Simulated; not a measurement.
# Os12, r2SCAN: a self-consistent calculation at fixed positions

Program: an electronic-structure code (development build), plane waves with its own PAW datasets. The cell is a known structure type with other elements put in, at an estimated volume. It was generated, and needn't be a real material.

## Input

Lengths are in Å, energies in eV and positions fractional. Keys for the starting density, mixing and convergence are left out.

```yaml
crystal:
  lattice:
    - [5.466238, 0.0, 0.0]
    - [0.0, 5.466238, 0.0]
    - [0.0, 0.0, 6.426276]
  atoms:
    - { symbol: Os, position: [0.175, 0.369, 0.258] }
    - { symbol: Os, position: [0.131, 0.675, 0.008] }
    - { symbol: Os, position: [0.825, 0.631, 0.758] }
    - { symbol: Os, position: [0.869, 0.325, 0.508] }
    - { symbol: Os, position: [0.675, 0.131, 0.992] }
    - { symbol: Os, position: [0.631, 0.825, 0.242] }
    - { symbol: Os, position: [0.325, 0.869, 0.492] }
    - { symbol: Os, position: [0.369, 0.175, 0.742] }
    - { symbol: Os, position: [0.09, 0.09, 0.0] }
    - { symbol: Os, position: [0.41, 0.59, 0.75] }
    - { symbol: Os, position: [0.91, 0.91, 0.5] }
    - { symbol: Os, position: [0.59, 0.41, 0.25] }
kpoints:
  mp_grid: { grid: [4, 4, 3], shift: [0.5, 0.5, 0.0] }
magnetization:
  spin_polarized: false
scf:
  occupations: { method: fermi_dirac, width: 0.075 }
  lower_state_search: "off"
hamiltonian:
  pseudopotentials: { kind: paw }
  xc: r2scan
basis:
  ecutwfc: 500
```

## Result

- Free energy: -136751.7399 eV per cell, -11395.9783 eV per atom (its zero depends on the PAW datasets)
- Energy extrapolated to zero smearing: -136751.6335 eV per cell
- Valence electrons: 192
- k-points at the start of the run: 6
- Spin: not polarised

Electrons near each atom are the smooth valence density's integral over a sphere (radii in Å: Os 1.40). The spheres may overlap, only waves up to 11 Å⁻¹ are summed, and the values aren't ionic charges.

| Atom | Electrons |
|---|---|
| Os 1 | 15.69 |
| Os 2 | 15.69 |
| Os 3 | 15.69 |
| Os 4 | 15.69 |
| Os 5 | 15.69 |
| Os 6 | 15.69 |
| Os 7 | 15.69 |
| Os 8 | 15.69 |
| Os 9 | 15.74 |
| Os 10 | 15.74 |
| Os 11 | 15.74 |
| Os 12 | 15.74 |

Long-wave Fourier components of the smooth valence density, as its integral over the cell times exp(-iG·r), in electrons:

| h k l | d, Å | Re | Im |
|---|---|---|---|
| 0 1 1 | 4.164 | -7.01 | -7.01 |
| 0 1 -1 | 4.164 | 7.01 | -7.01 |
| 1 0 1 | 4.164 | 7.01 | -7.01 |
| 1 0 -1 | 4.164 | -7.01 | -7.01 |
| 1 1 0 | 3.865 | 4.28 | 0.00 |
| 1 -1 0 | 3.865 | 4.28 | 0.00 |
| 1 1 1 | 3.312 | 0.00 | 18.9 |
| 1 1 -1 | 3.312 | 0.00 | 18.9 |
| 1 -1 1 | 3.312 | 18.9 | 0.00 |
| 1 -1 -1 | 3.312 | -18.9 | 0.00 |
| 0 1 2 | 2.770 | 35.7 | 0.00 |
| 0 1 -2 | 2.770 | 35.7 | 0.00 |
| 1 0 2 | 2.770 | 35.7 | 0.00 |
| 1 0 -2 | 2.770 | 35.7 | 0.00 |

This state isn't known to be the ground state.
